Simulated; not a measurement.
# BePd, a composed functional: a self-consistent calculation at fixed positions

Program: an electronic-structure code (development build), plane waves with its own PAW datasets. The cell is strained, with displaced atoms. It was generated, and needn't be a real material.

## Input

Lengths are in Å, energies in eV and positions fractional. Keys for the starting density, mixing and convergence are left out.

```yaml
crystal:
  lattice:
    - [2.767658, 0.018093, 0.011296]
    - [0.018093, 2.780191, -0.011161]
    - [0.011296, -0.011161, 2.756103]
  atoms:
    - { symbol: Be, position: [0.993743, 0.986135, 0.973727] }
    - { symbol: Pd, position: [0.490682, 0.489025, 0.501376] }
kpoints:
  mp_grid: { grid: [6, 6, 6], shift: [0.0, 0.5, 0.5] }
magnetization:
  spin_polarized: false
scf:
  occupations: { method: fermi_dirac }
  lower_state_search: "off"
hamiltonian:
  pseudopotentials: { kind: paw }
  xc: { exchange: rpbe, correlation: lyp }
basis:
  ecutwfc: 420
```

## Result

- Free energy: -7071.8635 eV per cell, -3535.9317 eV per atom (its zero depends on the PAW datasets)
- Energy extrapolated to zero smearing: -7071.8566 eV per cell
- Valence electrons: 20
- k-points at the start of the run: 108
- Spin: not polarised

Electrons near each atom are the smooth valence density's integral over a sphere (radii in Å: Be 1.31, Pd 1.40). The spheres may overlap, only waves up to 11 Å⁻¹ are summed, and the values aren't ionic charges.

| Atom | Electrons |
|---|---|
| Be 1 | 2.37 |
| Pd 2 | 17.72 |

Long-wave Fourier components of the smooth valence density, as its integral over the cell times exp(-iG·r), in electrons:

| h k l | d, Å | Re | Im |
|---|---|---|---|
| 0 1 0 | 2.780 | -10.4 | -0.71 |
| 1 0 0 | 2.767 | -10.4 | -0.62 |
| 0 0 1 | 2.756 | -10.4 | 0.19 |
| 1 1 0 | 1.974 | 7.19 | 0.92 |
| 0 1 -1 | 1.965 | 7.18 | 0.55 |
| 1 0 1 | 1.961 | 7.16 | 0.37 |
| 0 1 1 | 1.949 | 7.09 | 0.44 |
| 1 -1 0 | 1.949 | 7.09 | -0.08 |
| 1 0 -1 | 1.945 | 7.05 | 0.46 |
| 1 1 1 | 1.605 | -4.96 | -0.60 |
| 1 1 -1 | 1.605 | -4.95 | -0.67 |
| 1 -1 1 | 1.600 | -4.96 | 0.09 |
| 1 -1 -1 | 1.583 | -4.85 | 0.02 |
| 0 2 0 | 1.390 | 3.33 | 0.46 |

This state isn't known to be the ground state.
